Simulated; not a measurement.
# H2F6, PBE: a self-consistent calculation at fixed positions

Program: an electronic-structure code (development build), plane waves with its own PAW datasets. The cell is a known structure type with other elements put in, at an estimated volume. It was generated, and needn't be a real material.

## Input

Lengths are in Å, energies in eV and positions fractional. Keys for the starting density, mixing and convergence are left out.

```yaml
crystal:
  lattice:
    - [2.140071, 3.225239, 0.0]
    - [2.140071, -3.225239, 0.0]
    - [0.0, 0.0, -6.277542]
  atoms:
    - { symbol: H, position: [0.2138, 0.7862, 0.75] }
    - { symbol: H, position: [0.7862, 0.2138, 0.25] }
    - { symbol: F, position: [0.6004, 0.7056, 0.75] }
    - { symbol: F, position: [0.7056, 0.6004, 0.25] }
    - { symbol: F, position: [0.0338, 0.4458, 0.9315] }
    - { symbol: F, position: [0.0338, 0.4458, 0.5685] }
    - { symbol: F, position: [0.4458, 0.0338, 0.0685] }
    - { symbol: F, position: [0.4458, 0.0338, 0.4315] }
kpoints:
  mp_grid: { grid: [5, 5, 3], shift: [0.0, 0.0, 0.0] }
magnetization:
  spin_polarized: false
scf:
  occupations: { method: fermi_dirac }
  lower_state_search: "off"
hamiltonian:
  pseudopotentials: { kind: paw }
  xc: pbe
basis:
  ecutwfc: 420
```

## Result

- Free energy: -4862.5385 eV per cell, -607.8173 eV per atom (its zero depends on the PAW datasets)
- Energy extrapolated to zero smearing: -4862.3082 eV per cell
- Valence electrons: 44
- k-points at the start of the run: 18
- Spin: not polarised

Electrons near each atom are the smooth valence density's integral over a sphere (radii in Å: H 0.66, F 0.96). The spheres may overlap, only waves up to 11 Å⁻¹ are summed, and the values aren't ionic charges.

| Atom | Electrons |
|---|---|
| H 1 | 0.30 |
| H 2 | 0.30 |
| F 3 | 6.39 |
| F 4 | 6.39 |
| F 5 | 6.37 |
| F 6 | 6.37 |
| F 7 | 6.37 |
| F 8 | 6.37 |

Long-wave Fourier components of the smooth valence density, as its integral over the cell times exp(-iG·r), in electrons:

| h k l | d, Å | Re | Im |
|---|---|---|---|
| 1 0 0 | 3.566 | -5.70 | 2.71 |
| 0 1 0 | 3.566 | -5.70 | 2.71 |
| 1 -1 0 | 3.225 | -10.8 | 0.00 |
| 0 0 2 | 3.139 | 2.54 | 0.00 |
| 1 0 1 | 3.101 | 2.18 | 5.81 |
| 1 0 -1 | 3.101 | -2.18 | -5.81 |
| 0 1 1 | 3.101 | -2.18 | -5.81 |
| 0 1 -1 | 3.101 | 2.18 | 5.81 |
| 1 -1 1 | 2.869 | -10.7 | 0.00 |
| 1 -1 -1 | 2.869 | 10.7 | 0.00 |
| 1 0 2 | 2.356 | 5.07 | -10.3 |
| 1 0 -2 | 2.356 | 5.07 | -10.3 |
| 0 1 2 | 2.356 | 5.07 | -10.3 |
| 0 1 -2 | 2.356 | 5.07 | -10.3 |

This state isn't known to be the ground state.
